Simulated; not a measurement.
# Lu2Ru4Si4, PBE: a self-consistent calculation at fixed positions

Program: an electronic-structure code (development build), plane waves with its own PAW datasets. The cell is strained, with displaced atoms. It was generated, and needn't be a real material.

## Input

Lengths are in Å, energies in eV and positions fractional. Keys for the starting density, mixing and convergence are left out.

```yaml
crystal:
  lattice:
    - [-1.989659, 1.97289, 4.623475]
    - [4.257532, 0.106796, 0.075244]
    - [2.203251, 6.54672, -4.805403]
  atoms:
    - { symbol: Lu, position: [0.999823, 0.005592, 0.996227] }
    - { symbol: Lu, position: [0.492766, 0.994494, 0.503125] }
    - { symbol: Ru, position: [0.122142, 0.247918, 0.626451] }
    - { symbol: Ru, position: [0.613836, 0.259711, 0.120634] }
    - { symbol: Ru, position: [0.38573, 0.753835, 0.869883] }
    - { symbol: Ru, position: [0.868336, 0.747058, 0.380429] }
    - { symbol: Si, position: [0.404676, 0.282104, 0.857614] }
    - { symbol: Si, position: [0.911189, 0.282884, 0.360352] }
    - { symbol: Si, position: [0.08925, 0.720041, 0.639781] }
    - { symbol: Si, position: [0.586824, 0.723258, 0.13394] }
kpoints:
  mp_grid: { grid: [4, 5, 3], shift: [0.5, 0.5, 0.0] }
magnetization:
  spin_polarized: false
scf:
  occupations: { method: fermi_dirac }
  lower_state_search: "off"
hamiltonian:
  pseudopotentials: { kind: paw }
  xc: pbe
basis:
  ecutwfc: 420
```

## Result

- Free energy: -55517.7865 eV per cell, -5551.7787 eV per atom (its zero depends on the PAW datasets)
- Energy extrapolated to zero smearing: -55517.6755 eV per cell
- Valence electrons: 130
- k-points at the start of the run: 30
- Spin: not polarised

Electrons near each atom are the smooth valence density's integral over a sphere (radii in Å: Lu 1.40, Ru 1.40, Si 1.40). The spheres may overlap, only waves up to 11 Å⁻¹ are summed, and the values aren't ionic charges.

| Atom | Electrons |
|---|---|
| Lu 1 | 22.91 |
| Lu 2 | 22.90 |
| Ru 3 | 16.15 |
| Ru 4 | 16.09 |
| Ru 5 | 16.17 |
| Ru 6 | 16.06 |
| Si 7 | 5.23 |
| Si 8 | 4.87 |
| Si 9 | 5.14 |
| Si 10 | 5.02 |

Long-wave Fourier components of the smooth valence density, as its integral over the cell times exp(-iG·r), in electrons:

| h k l | d, Å | Re | Im |
|---|---|---|---|
| 0 0 1 | 7.883 | -0.26 | 2.22 |
| 1 0 0 | 4.941 | -1.44 | -0.55 |
| 1 0 -1 | 4.701 | -19.0 | 0.30 |
| 0 0 2 | 3.941 | 38.4 | 0.09 |
| 0 1 0 | 3.929 | 37.2 | 0.03 |
| 1 -1 -1 | 3.820 | 39.5 | 0.84 |
| 0 1 1 | 3.813 | -0.50 | -0.35 |
| 1 0 1 | 3.811 | 36.1 | 0.91 |
| 1 -1 0 | 3.620 | 1.64 | 0.14 |
| 1 0 -2 | 3.498 | 1.67 | -0.38 |
| 1 -1 -2 | 3.281 | 1.91 | -2.16 |
| 0 1 -1 | 3.280 | -0.02 | -3.60 |
| 0 1 2 | 3.087 | -0.43 | 0.42 |
| 1 -1 1 | 2.932 | -0.23 | -0.23 |

This state isn't known to be the ground state.
